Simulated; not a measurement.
# Cu2As2O7, r2SCAN: a self-consistent calculation at fixed positions

Program: an electronic-structure code (development build), plane waves with its own PAW datasets. The cell is strained, with displaced atoms. It was generated, and needn't be a real material.

## Input

Lengths are in Å, energies in eV and positions fractional. Keys for the starting density, mixing and convergence are left out.

```yaml
crystal:
  lattice:
    - [3.53087, 4.111107, 0.004495]
    - [3.547915, -4.125725, -0.003179]
    - [1.675347, -0.007695, -4.547443]
  atoms:
    - { symbol: Cu, position: [0.321068, 0.690677, 0.50082] }
    - { symbol: Cu, position: [0.68095, 0.317301, 0.497723] }
    - { symbol: As, position: [0.202987, 0.202917, 0.099002] }
    - { symbol: As, position: [0.791419, 0.79087, 0.900994] }
    - { symbol: O, position: [0.001115, 0.005565, 0.006328] }
    - { symbol: O, position: [0.396676, 0.401999, 0.760935] }
    - { symbol: O, position: [0.609942, 0.60276, 0.235374] }
    - { symbol: O, position: [0.387197, 0.05816, 0.30134] }
    - { symbol: O, position: [0.941701, 0.608624, 0.696988] }
    - { symbol: O, position: [0.609108, 0.933584, 0.709272] }
    - { symbol: O, position: [0.057316, 0.388979, 0.305899] }
kpoints:
  mp_grid: { grid: [4, 4, 4], shift: [0.5, 0.5, 0.0] }
magnetization:
  spin_polarized: false
scf:
  occupations: { method: fermi_dirac }
  lower_state_search: "off"
hamiltonian:
  pseudopotentials: { kind: paw }
  xc: r2scan
basis:
  ecutwfc: 500
```

## Result

- Free energy: -26964.3008 eV per cell, -2451.3001 eV per atom (its zero depends on the PAW datasets)
- Energy extrapolated to zero smearing: -26964.2174 eV per cell
- Valence electrons: 110
- k-points at the start of the run: 32
- Spin: not polarised

Electrons near each atom are the smooth valence density's integral over a sphere (radii in Å: Cu 1.40, As 1.40, O 0.95). The spheres may overlap, only waves up to 11 Å⁻¹ are summed, and the values aren't ionic charges.

| Atom | Electrons |
|---|---|
| Cu 1 | 18.84 |
| Cu 2 | 18.82 |
| As 3 | 16.61 |
| As 4 | 16.50 |
| O 5 | 6.00 |
| O 6 | 5.79 |
| O 7 | 5.84 |
| O 8 | 5.76 |
| O 9 | 5.73 |
| O 10 | 5.79 |
| O 11 | 5.72 |

Long-wave Fourier components of the smooth valence density, as its integral over the cell times exp(-iG·r), in electrons:

| h k l | d, Å | Re | Im |
|---|---|---|---|
| 0 1 0 | 5.179 | -8.13 | 0.59 |
| 1 0 0 | 5.163 | -8.95 | 0.28 |
| 0 0 1 | 4.548 | -14.2 | -0.23 |
| 1 -1 0 | 4.118 | 6.89 | -0.27 |
| 0 1 1 | 3.995 | 4.86 | -0.75 |
| 1 0 1 | 3.981 | 6.28 | -0.33 |
| 1 1 0 | 3.321 | 1.58 | -2.33 |
| 1 1 1 | 3.275 | -54.4 | -0.15 |
| 1 -1 -1 | 3.055 | 44.2 | 0.68 |
| 1 -1 1 | 3.050 | 42.5 | 0.57 |
| 0 1 -1 | 3.034 | 34.1 | 0.32 |
| 1 0 -1 | 3.034 | 33.5 | 0.83 |
| 0 2 0 | 2.590 | -20.4 | 0.30 |
| 2 0 0 | 2.581 | -19.0 | -0.40 |

This state isn't known to be the ground state.
